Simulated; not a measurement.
# Sc4Cd12, r2SCAN: a self-consistent calculation at fixed positions

Program: an electronic-structure code (development build), plane waves with its own PAW datasets. The cell is a slab in vacuum. It was generated, and needn't be a real material.

## Input

Lengths are in Å, energies in eV and positions fractional. Keys for the starting density, mixing and convergence are left out.

```yaml
crystal:
  lattice:
    - [6.408719, 0.0, 0.0]
    - [2.911957, -5.29456, 0.0]
    - [0.0, 0.0, 24.98795802]
  atoms:
    - { symbol: Sc, position: [0.297165, 0.35839, 0.44762196] }
    - { symbol: Sc, position: [0.374776, 0.284224, 0.64614992] }
    - { symbol: Sc, position: [0.638646, 0.698066, 0.35205714] }
    - { symbol: Sc, position: [0.689429, 0.597638, 0.54109802] }
    - { symbol: Cd, position: [0.839807, 0.826994, 0.4442648] }
    - { symbol: Cd, position: [0.864117, 0.814429, 0.65305472] }
    - { symbol: Cd, position: [0.603699, 0.171939, 0.34016385] }
    - { symbol: Cd, position: [0.66623, 0.127585, 0.5510382] }
    - { symbol: Cd, position: [0.876121, 0.311779, 0.44324603] }
    - { symbol: Cd, position: [0.79234, 0.330683, 0.65983615] }
    - { symbol: Cd, position: [0.175224, 0.131997, 0.35584288] }
    - { symbol: Cd, position: [0.174723, 0.143445, 0.55694661] }
    - { symbol: Cd, position: [0.375289, 0.816954, 0.4464221] }
    - { symbol: Cd, position: [0.380529, 0.815583, 0.64055969] }
    - { symbol: Cd, position: [0.183917, 0.697927, 0.35123318] }
    - { symbol: Cd, position: [0.219176, 0.639737, 0.55337877] }
kpoints:
  mp_grid: { grid: [3, 4, 1], shift: [0.0, 0.5, 0.0] }
magnetization:
  spin_polarized: false
scf:
  occupations: { method: fermi_dirac }
  lower_state_search: "off"
hamiltonian:
  pseudopotentials: { kind: paw }
  xc: r2scan
efield:
  axis: 3
  dipole_correction: true
basis:
  ecutwfc: 500
```

## Result

- Free energy: -107778.4972 eV per cell, -6736.1561 eV per atom (its zero depends on the PAW datasets)
- Energy extrapolated to zero smearing: -107778.3289 eV per cell
- Valence electrons: 284
- k-points at the start of the run: 6
- Spin: not polarised

Electrons near each atom are the smooth valence density's integral over a sphere (radii in Å: Sc 1.40, Cd 1.40). The spheres may overlap, only waves up to 11 Å⁻¹ are summed, and the values aren't ionic charges.

| Atom | Electrons |
|---|---|
| Sc 1 | 9.42 |
| Sc 2 | 9.43 |
| Sc 3 | 9.44 |
| Sc 4 | 9.42 |
| Cd 5 | 18.83 |
| Cd 6 | 18.71 |
| Cd 7 | 18.75 |
| Cd 8 | 18.82 |
| Cd 9 | 18.87 |
| Cd 10 | 18.73 |
| Cd 11 | 18.91 |
| Cd 12 | 18.84 |
| Cd 13 | 18.91 |
| Cd 14 | 18.86 |
| Cd 15 | 18.84 |
| Cd 16 | 18.85 |

Long-wave Fourier components of the smooth valence density, as its integral over the cell times exp(-iG·r), in electrons:

| h k l | d, Å | Re | Im |
|---|---|---|---|
| 0 0 1 | 24.988 | -216 | -1.34 |
| 0 0 2 | 12.494 | 64.8 | 2.23 |
| 0 0 3 | 8.329 | 54.8 | -2.26 |
| 0 0 4 | 6.247 | -71.9 | 1.23 |
| 1 0 0 | 5.615 | -1.63 | -5.61 |
| 1 0 1 | 5.479 | -15.6 | 7.46 |
| 1 0 -1 | 5.479 | 14.4 | 6.45 |
| 1 1 0 | 5.348 | 16.6 | -4.52 |
| 0 1 0 | 5.295 | 22.7 | 5.42 |
| 1 1 1 | 5.229 | -7.07 | 8.74 |
| 1 1 -1 | 5.229 | -14.9 | 2.56 |
| 0 1 1 | 5.180 | -19.4 | -11.2 |
| 0 1 -1 | 5.180 | -12.9 | 0.69 |
| 1 0 2 | 5.122 | 16.8 | -2.89 |

This state isn't known to be the ground state.
